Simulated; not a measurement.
# Cu2C2Ni2O2, r2SCAN: a self-consistent calculation at fixed positions

Program: an electronic-structure code (development build), plane waves with its own PAW datasets. The cell is a known structure type with other elements put in, at an estimated volume. It was generated, and needn't be a real material.

## Input

Lengths are in Å, energies in eV and positions fractional. Keys for the starting density, mixing and convergence are left out.

```yaml
crystal:
  lattice:
    - [3.40187107, 0.0, 0.0]
    - [0.0, 3.40187107, 0.0]
    - [0.0, 0.0, 7.69490968]
  atoms:
    - { symbol: Cu, position: [0.75, 0.25, 0.5] }
    - { symbol: Cu, position: [0.25, 0.75, 0.5] }
    - { symbol: C, position: [0.25, 0.25, 0.3442] }
    - { symbol: C, position: [0.75, 0.75, 0.6558] }
    - { symbol: Ni, position: [0.25, 0.75, 0.0] }
    - { symbol: Ni, position: [0.75, 0.25, 0.0] }
    - { symbol: O, position: [0.25, 0.25, 0.9256] }
    - { symbol: O, position: [0.75, 0.75, 0.0744] }
kpoints:
  mp_grid: { grid: [5, 5, 3], shift: [0.5, 0.5, 0.0] }
magnetization:
  spin_polarized: false
scf:
  occupations: { method: fermi_dirac }
  lower_state_search: "off"
hamiltonian:
  pseudopotentials: { kind: paw }
  xc: r2scan
basis:
  ecutwfc: 500
```

## Result

- Free energy: -26581.1812 eV per cell, -3322.6477 eV per atom (its zero depends on the PAW datasets)
- Energy extrapolated to zero smearing: -26581.1106 eV per cell
- Valence electrons: 94
- k-points at the start of the run: 12
- Spin: not polarised

Electrons near each atom are the smooth valence density's integral over a sphere (radii in Å: Cu 1.40, C 1.06, Ni 1.38, O 0.95). The spheres may overlap, only waves up to 11 Å⁻¹ are summed, and the values aren't ionic charges.

| Atom | Electrons |
|---|---|
| Cu 1 | 19.13 |
| Cu 2 | 19.13 |
| C 3 | 3.42 |
| C 4 | 3.42 |
| Ni 5 | 19.34 |
| Ni 6 | 19.34 |
| O 7 | 5.90 |
| O 8 | 5.90 |

Long-wave Fourier components of the smooth valence density, as its integral over the cell times exp(-iG·r), in electrons:

| h k l | d, Å | Re | Im |
|---|---|---|---|
| 0 0 1 | 7.695 | 4.08 | 0.00 |
| 0 0 2 | 3.848 | 65.2 | 0.00 |
| 0 1 1 | 3.111 | 0.23 | 0.00 |
| 0 1 -1 | 3.111 | -0.23 | 0.00 |
| 1 0 1 | 3.111 | 0.23 | 0.00 |
| 1 0 -1 | 3.111 | -0.23 | 0.00 |
| 0 0 3 | 2.565 | 2.92 | 0.00 |
| 0 1 2 | 2.549 | 9.69 | 0.00 |
| 0 1 -2 | 2.549 | -9.69 | 0.00 |
| 1 0 2 | 2.549 | 9.69 | 0.00 |
| 1 0 -2 | 2.549 | -9.69 | 0.00 |
| 1 1 0 | 2.405 | 39.1 | 0.00 |
| 1 -1 0 | 2.405 | -39.1 | 0.00 |
| 1 1 1 | 2.296 | -6.36 | 0.00 |

This state isn't known to be the ground state.
